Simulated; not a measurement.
# Si2CeAg2, r2SCAN +U: a self-consistent calculation at fixed positions

Program: an electronic-structure code (development build), plane waves with its own PAW datasets. The cell is strained, with displaced atoms. It was generated, and needn't be a real material.

## Input

Lengths are in Å, energies in eV and positions fractional. Keys for the starting density, mixing and convergence are left out.

```yaml
crystal:
  lattice:
    - [0.088936, 4.335055, 0.09916]
    - [4.299479, 0.088936, 0.016139]
    - [2.173992, 2.087783, -5.671349]
  atoms:
    - { symbol: Si, position: [0.348862, 0.424378, 0.234465], spin: 0.0 }
    - { symbol: Si, position: [0.636797, 0.655734, 0.735819], spin: 0.0 }
    - { symbol: Ce, position: [0.001941, 0.018823, 0.967409], spin: 1.0 }
    - { symbol: Ag, position: [0.777515, 0.187683, 0.480734], spin: 0.0 }
    - { symbol: Ag, position: [0.290953, 0.810924, 0.44415], spin: 0.0 }
kpoints:
  mp_grid: { grid: [5, 5, 3], shift: [0.0, 0.0, 0.5] }
magnetization:
  spin_polarized: true
scf:
  occupations: { method: fermi_dirac }
hamiltonian:
  pseudopotentials: { kind: paw }
  xc: r2scan
  hubbard:
    projectors: all-electron-ortho-atomic
    sites: [{ species: Ce, l: f, u: 3.24, j: 0.59 }]
basis:
  ecutwfc: 500
```

## Result

- Free energy: -23076.4227 eV per cell, -4615.2845 eV per atom (its zero depends on the PAW datasets)
- Energy extrapolated to zero smearing: -23076.3966 eV per cell
- Valence electrons: 58
- k-points at the start of the run: 38
- Spin: collinear
- Total spin moment of the cell: about 1.1 μB

Electrons near each atom are the smooth valence density's integral over a sphere (radii in Å: Si 1.40, Ce 1.40, Ag 1.40). The spheres may overlap, only waves up to 11 Å⁻¹ are summed, and the values aren't ionic charges. The spin moments are the program's own, from other spheres that don't overlap.

| Atom | Electrons | Spin moment, μB |
|---|---|---|
| Si 1 | 3.33 | -0.01 |
| Si 2 | 3.32 | -0.01 |
| Ce 3 | 9.20 | 1.02 |
| Ag 4 | 18.33 | 0.00 |
| Ag 5 | 18.29 | 0.00 |

Eigenvalues of the Hubbard occupation matrices (spin up; spin down):

- Ce 3 4f: 0.00 0.01 0.01 0.01 0.01 0.02 0.99; 0.00 0.00 0.00 0.01 0.01 0.01 0.01

Long-wave Fourier components of the smooth valence density, as the integral over the cell of the density times exp(-iG·r), in electrons:

| h k l | d, Å | Re | Im |
|---|---|---|---|
| 0 0 1 | 5.725 | -23.7 | -5.98 |
| 1 0 0 | 4.110 | 3.07 | 0.08 |
| 0 1 0 | 4.031 | 15.1 | 0.03 |
| 0 1 1 | 4.015 | -3.78 | -0.93 |
| 1 0 1 | 3.991 | 1.25 | 0.80 |
| 1 1 1 | 3.114 | -17.6 | -0.55 |
| 1 -1 0 | 2.989 | -16.8 | 6.27 |
| 1 0 -1 | 2.928 | 9.36 | -2.71 |
| 0 0 2 | 2.862 | 23.0 | 12.1 |
| 0 1 -1 | 2.862 | -6.38 | 0.98 |
| 0 1 2 | 2.845 | 8.63 | 2.84 |
| 1 0 2 | 2.802 | 9.00 | 2.90 |
| 1 1 0 | 2.778 | 25.0 | -5.00 |
| 1 1 2 | 2.695 | 25.6 | 6.88 |

This state isn't known to be the ground state. An open f shell has many self-consistent states, and a run often ends in a higher one.
